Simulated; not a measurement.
# Au3Ga3La3, r2SCAN: a self-consistent calculation at fixed positions

Program: an electronic-structure code (development build), plane waves with its own PAW datasets. The cell is a known structure type with other elements put in, at an estimated volume. It was generated, and needn't be a real material.

## Input

Lengths are in Å, energies in eV and positions fractional. Keys for the starting density, mixing and convergence are left out.

```yaml
crystal:
  lattice:
    - [7.494425, 0.0, 0.0]
    - [-3.747212, 6.490364, 0.0]
    - [0.0, 0.0, 4.185123]
  atoms:
    - { symbol: Au, position: [0.0, 0.0, 0.5] }
    - { symbol: Ga, position: [0.245, 0.0, 0.0] }
    - { symbol: Ga, position: [0.755, 0.755, 0.0] }
    - { symbol: Ga, position: [0.0, 0.245, 0.0] }
    - { symbol: Au, position: [0.3333, 0.6667, 0.0] }
    - { symbol: Au, position: [0.6667, 0.3333, 0.0] }
    - { symbol: La, position: [0.585, 0.0, 0.5] }
    - { symbol: La, position: [0.415, 0.415, 0.5] }
    - { symbol: La, position: [0.0, 0.585, 0.5] }
kpoints:
  mp_grid: { grid: [3, 3, 4], shift: [0.0, 0.0, 0.5] }
magnetization:
  spin_polarized: false
scf:
  occupations: { method: fermi_dirac }
  lower_state_search: "off"
hamiltonian:
  pseudopotentials: { kind: paw }
  xc: r2scan
basis:
  ecutwfc: 500
```

## Result

- Free energy: -69662.7205 eV per cell, -7740.3023 eV per atom (its zero depends on the PAW datasets)
- Energy extrapolated to zero smearing: -69662.6698 eV per cell
- Valence electrons: 129
- k-points at the start of the run: 8
- Spin: not polarised

Electrons near each atom are the smooth valence density's integral over a sphere (radii in Å: Au 1.40, Ga 1.40, La 1.40). The spheres may overlap, only waves up to 11 Å⁻¹ are summed, and the values aren't ionic charges.

| Atom | Electrons |
|---|---|
| Au 1 | 17.98 |
| Ga 2 | 11.96 |
| Ga 3 | 11.96 |
| Ga 4 | 11.96 |
| Au 5 | 18.00 |
| Au 6 | 18.00 |
| La 7 | 8.22 |
| La 8 | 8.22 |
| La 9 | 8.22 |

Long-wave Fourier components of the smooth valence density, as the integral over the cell of the density times exp(-iG·r), in electrons:

| h k l | d, Å | Re | Im |
|---|---|---|---|
| 0 1 0 | 6.490 | 6.45 | 0.00 |
| 1 0 0 | 6.490 | 6.45 | 0.00 |
| 1 -1 0 | 6.490 | 6.43 | 0.00 |
| 0 0 1 | 4.185 | 27.8 | 0.00 |
| 1 1 0 | 3.747 | 25.2 | -9.24 |
| 1 -2 0 | 3.747 | 25.2 | -9.24 |
| 2 -1 0 | 3.747 | 25.2 | 9.24 |
| 0 1 1 | 3.517 | -12.5 | 0.00 |
| 0 1 -1 | 3.517 | -12.5 | 0.00 |
| 1 0 1 | 3.517 | -12.5 | 0.00 |
| 1 0 -1 | 3.517 | -12.5 | 0.00 |
| 1 -1 1 | 3.517 | -12.5 | 0.00 |
| 1 -1 -1 | 3.517 | -12.5 | 0.00 |
| 0 2 0 | 3.245 | -0.69 | 0.00 |

This state isn't known to be the ground state.
